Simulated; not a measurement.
# PtSc, PBE: a self-consistent calculation at fixed positions

Program: an electronic-structure code (development build), plane waves with its own PAW datasets. The cell matches entry 1523662 of the Crystallography Open Database, at 1.010 times its volume per atom.

## Input

Lengths are in Å, energies in eV and positions fractional. Keys for the starting density, mixing and convergence are left out.

```yaml
crystal:
  lattice:
    - [3.27854, 0.0, 0.0]
    - [0.0, 3.27854, 0.0]
    - [0.0, 0.0, 3.27854]
  atoms:
    - { symbol: Pt, position: [0.0, 0.0, 0.0] }
    - { symbol: Sc, position: [0.5, 0.5, 0.5] }
kpoints:
  mp_grid: { grid: [6, 6, 6], shift: [0.0, 0.0, 0.0] }
magnetization:
  spin_polarized: false
scf:
  occupations: { method: fermi_dirac }
  lower_state_search: "off"
hamiltonian:
  pseudopotentials: { kind: paw }
  xc: pbe
basis:
  ecutwfc: 420
```

## Result

- Free energy: -14661.3535 eV per cell, -7330.6767 eV per atom (its zero depends on the PAW datasets)
- Energy extrapolated to zero smearing: -14661.3442 eV per cell
- Valence electrons: 29
- k-points at the start of the run: 20
- Spin: not polarised

Electrons near each atom are the smooth valence density's integral over a sphere (radii in Å: Pt 1.40, Sc 1.40). The spheres may overlap, only waves up to 11 Å⁻¹ are summed, and the values aren't ionic charges.

| Atom | Electrons |
|---|---|
| Pt 1 | 17.04 |
| Sc 2 | 9.67 |

Long-wave Fourier components of the smooth valence density, as its integral over the cell times exp(-iG·r), in electrons:

| h k l | d, Å | Re | Im |
|---|---|---|---|
| 0 0 1 | 3.279 | 4.98 | 0.00 |
| 0 1 0 | 3.279 | 4.98 | 0.00 |
| 1 0 0 | 3.279 | 4.98 | 0.00 |
| 0 1 1 | 2.318 | 12.9 | 0.00 |
| 0 1 -1 | 2.318 | 12.9 | 0.00 |
| 1 0 1 | 2.318 | 12.9 | 0.00 |
| 1 0 -1 | 2.318 | 12.9 | 0.00 |
| 1 1 0 | 2.318 | 12.9 | 0.00 |
| 1 -1 0 | 2.318 | 12.9 | 0.00 |
| 1 1 1 | 1.893 | 1.90 | 0.00 |
| 1 1 -1 | 1.893 | 1.90 | 0.00 |
| 1 -1 1 | 1.893 | 1.90 | 0.00 |
| 1 -1 -1 | 1.893 | 1.90 | 0.00 |
| 0 0 2 | 1.639 | 7.09 | 0.00 |

This state isn't known to be the ground state.
